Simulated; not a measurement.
# O6Cd2Si2, a composed functional: a self-consistent calculation at fixed positions

Program: an electronic-structure code (development build), plane waves with its own PAW datasets. The cell is a known structure type with other elements put in, then strained and with its atoms displaced. It was generated, and needn't be a real material.

## Input

Lengths are in Å, energies in eV and positions fractional. Keys for the starting density, mixing and convergence are left out.

```yaml
crystal:
  lattice:
    - [2.362392, 4.145949, 0.033858]
    - [-2.480666, 4.214235, 0.088916]
    - [-0.014321, -2.71753, 4.868773]
  atoms:
    - { symbol: O, position: [0.561499, 0.009927, 0.730735] }
    - { symbol: O, position: [0.172687, 0.580037, 0.702487] }
    - { symbol: O, position: [0.975262, 0.206984, 0.726533] }
    - { symbol: O, position: [0.443725, 0.033632, 0.302433] }
    - { symbol: O, position: [0.815898, 0.446789, 0.29621] }
    - { symbol: O, position: [0.04636, 0.814152, 0.283825] }
    - { symbol: Cd, position: [0.343494, 0.396742, 0.112227] }
    - { symbol: Cd, position: [0.633864, 0.652169, 0.904221] }
    - { symbol: Si, position: [0.170867, 0.161434, 0.484188] }
    - { symbol: Si, position: [0.832389, 0.846407, 0.52356] }
kpoints:
  mp_grid: { grid: [5, 5, 4], shift: [0.0, 0.5, 0.5] }
magnetization:
  spin_polarized: false
scf:
  occupations: { method: fermi_dirac }
  lower_state_search: "off"
hamiltonian:
  pseudopotentials: { kind: paw }
  xc: { exchange: { pbe: 0.31, rpbe: 0.69 }, correlation: pbe }
basis:
  ecutwfc: 420
```

## Result

- Free energy: -21211.0130 eV per cell, -2121.1013 eV per atom (its zero depends on the PAW datasets)
- Energy extrapolated to zero smearing: -21211.0130 eV per cell
- Valence electrons: 84
- k-points at the start of the run: 50
- Spin: not polarised

Electrons near each atom are the smooth valence density's integral over a sphere (radii in Å: O 0.95, Cd 1.40, Si 1.40). The spheres may overlap, only waves up to 11 Å⁻¹ are summed, and the values aren't ionic charges.

| Atom | Electrons |
|---|---|
| O 1 | 5.90 |
| O 2 | 5.89 |
| O 3 | 5.82 |
| O 4 | 5.95 |
| O 5 | 5.85 |
| O 6 | 5.87 |
| Cd 7 | 19.10 |
| Cd 8 | 18.93 |
| Si 9 | 6.06 |
| Si 10 | 5.96 |

Long-wave Fourier components of the smooth valence density, as its integral over the cell times exp(-iG·r), in electrons:

| h k l | d, Å | Re | Im |
|---|---|---|---|
| 0 0 1 | 4.907 | 14.7 | -0.94 |
| 0 1 0 | 4.111 | -15.5 | 2.46 |
| 1 1 -1 | 3.989 | -14.8 | 0.87 |
| 1 0 0 | 3.980 | -12.5 | -1.74 |
| 1 1 0 | 3.678 | -10.2 | 1.17 |
| 0 1 -1 | 3.622 | -9.49 | 0.15 |
| 1 0 -1 | 3.615 | -5.06 | 0.12 |
| 0 1 1 | 2.826 | -22.1 | 5.22 |
| 1 0 1 | 2.744 | -23.5 | 0.32 |
| 1 1 -2 | 2.724 | -25.8 | 0.18 |
| 0 0 2 | 2.454 | -13.6 | 1.19 |
| 1 2 -1 | 2.444 | 15.9 | -3.18 |
| 1 1 1 | 2.439 | 9.24 | -2.01 |
| 1 -1 0 | 2.420 | 11.1 | 3.51 |

This state isn't known to be the ground state.
